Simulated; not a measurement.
# CdZn, PBE: a self-consistent calculation at fixed positions

Program: an electronic-structure code (development build), plane waves with its own PAW datasets. The cell is a known structure type with other elements put in, then strained and with its atoms displaced. It was generated, and needn't be a real material.

## Input

Lengths are in Å, energies in eV and positions fractional. Keys for the starting density, mixing and convergence are left out.

```yaml
crystal:
  lattice:
    - [3.202074, -0.00668, -0.003043]
    - [-0.00668, 3.233501, -0.003213]
    - [-0.003043, -0.003213, 3.215616]
  atoms:
    - { symbol: Cd, position: [0.206623, 0.001329, 0.986744] }
    - { symbol: Zn, position: [0.45066, 0.442962, 0.436747] }
kpoints:
  mp_grid: { grid: [6, 6, 6], shift: [0.5, 0.0, 0.0] }
magnetization:
  spin_polarized: false
scf:
  occupations: { method: fermi_dirac, width: 0.023 }
  lower_state_search: "off"
hamiltonian:
  pseudopotentials: { kind: paw }
  xc: pbe
basis:
  ecutwfc: 420
```

## Result

- Free energy: -11571.6147 eV per cell, -5785.8074 eV per atom (its zero depends on the PAW datasets)
- Energy extrapolated to zero smearing: -11571.6145 eV per cell
- Valence electrons: 32
- k-points at the start of the run: 108
- Spin: not polarised

Electrons near each atom are the smooth valence density's integral over a sphere (radii in Å: Cd 1.40, Zn 1.40). The spheres may overlap, only waves up to 11 Å⁻¹ are summed, and the values aren't ionic charges.

| Atom | Electrons |
|---|---|
| Cd 1 | 19.18 |
| Zn 2 | 11.74 |

Long-wave Fourier components of the smooth valence density, as its integral over the cell times exp(-iG·r), in electrons:

| h k l | d, Å | Re | Im |
|---|---|---|---|
| 0 1 0 | 3.233 | 5.89 | -3.22 |
| 0 0 1 | 3.216 | 5.95 | -2.24 |
| 1 0 0 | 3.202 | -4.56 | -16.2 |
| 0 1 -1 | 2.282 | 17.6 | -1.25 |
| 1 -1 0 | 2.280 | 9.97 | -10.6 |
| 0 1 1 | 2.278 | 15.7 | 5.59 |
| 1 0 -1 | 2.271 | 8.97 | -11.0 |
| 1 1 0 | 2.271 | 8.21 | -5.87 |
| 1 0 1 | 2.267 | 8.95 | -5.36 |
| 1 -1 1 | 1.860 | -2.63 | -9.87 |
| 1 -1 -1 | 1.860 | -3.74 | -5.63 |
| 1 1 -1 | 1.857 | -4.24 | -9.82 |
| 1 1 1 | 1.852 | -0.03 | -13.0 |
| 0 2 0 | 1.617 | 10.7 | 3.32 |

This state isn't known to be the ground state.
